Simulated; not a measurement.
# SiOC2H4, LC-ωPBE: a self-consistent calculation at fixed positions

Program: an electronic-structure code (development build), plane waves with its own PAW datasets. The system is an isolated atom, molecule or cluster in a periodic box.

## Input

Lengths are in Å, energies in eV and positions fractional. Keys for the starting density, mixing and convergence are left out.

```yaml
crystal:
  lattice:
    - [15.069222, 0.0, 0.0]
    - [0.0, 15.747159, 0.0]
    - [0.0, 0.0, 14.240914]
  atoms:
    - { symbol: Si, position: [0.548759786, 0.444291966, 0.5373382] }
    - { symbol: O, position: [0.504182873, 0.441519028, 0.426182648] }
    - { symbol: C, position: [0.454033224, 0.517710434, 0.413515887] }
    - { symbol: C, position: [0.415334499, 0.582768417, 0.404302975] }
    - { symbol: H, position: [0.47828018, 0.476082212, 0.600320605] }
    - { symbol: H, position: [0.57012297, 0.361449341, 0.56671474] }
    - { symbol: H, position: [0.622289728, 0.493245267, 0.542138703] }
    - { symbol: H, position: [0.377710272, 0.638550659, 0.399679395] }
kpoints:
  mp_grid: { grid: [1, 1, 1], shift: [0, 0, 0] }
magnetization:
  spin_polarized: false
scf:
  occupations: { method: fermi_dirac }
hamiltonian:
  pseudopotentials: { kind: paw }
  xc: lc_wpbe
basis:
  ecutwfc: 420
```

## Result

- Free energy: -1768.9261 eV per cell, -221.1158 eV per atom (its zero depends on the PAW datasets)
- Valence electrons: 22
- k-points at the start of the run: 1
- Spin: not polarised

Electrons near each atom are the smooth valence density's integral over a sphere (radii in Å: Si 1.40, O 0.95, C 1.06, H 0.66). The spheres may overlap, only waves up to 11 Å⁻¹ are summed, and the values aren't ionic charges.

| Atom | Electrons |
|---|---|
| Si 1 | 4.68 |
| O 2 | 5.85 |
| C 3 | 4.66 |
| C 4 | 4.61 |
| H 5 | 0.74 |
| H 6 | 0.78 |
| H 7 | 0.82 |
| H 8 | 0.88 |

Long-wave Fourier components of the smooth valence density, as its integral over the cell times exp(-iG·r), in electrons:

| h k l | d, Å | Re | Im |
|---|---|---|---|
| 0 1 0 | 15.747 | -19.7 | -1.27 |
| 1 0 0 | 15.069 | -20.0 | -1.55 |
| 0 0 1 | 14.241 | -18.9 | -5.42 |
| 1 1 0 | 10.887 | 20.2 | 2.84 |
| 1 -1 0 | 10.887 | 15.6 | -0.26 |
| 0 1 1 | 10.562 | 18.3 | 6.27 |
| 0 1 -1 | 10.562 | 15.5 | -3.48 |
| 1 0 1 | 10.350 | 14.7 | 5.94 |
| 1 0 -1 | 10.350 | 19.6 | -3.97 |
| 1 1 1 | 8.649 | -16.3 | -7.59 |
| 1 1 -1 | 8.649 | -18.3 | 2.76 |
| 1 -1 1 | 8.649 | -10.3 | -3.04 |
| 1 -1 -1 | 8.649 | -16.6 | 4.61 |
| 0 2 0 | 7.874 | 13.8 | 2.30 |

This state isn't known to be the ground state.
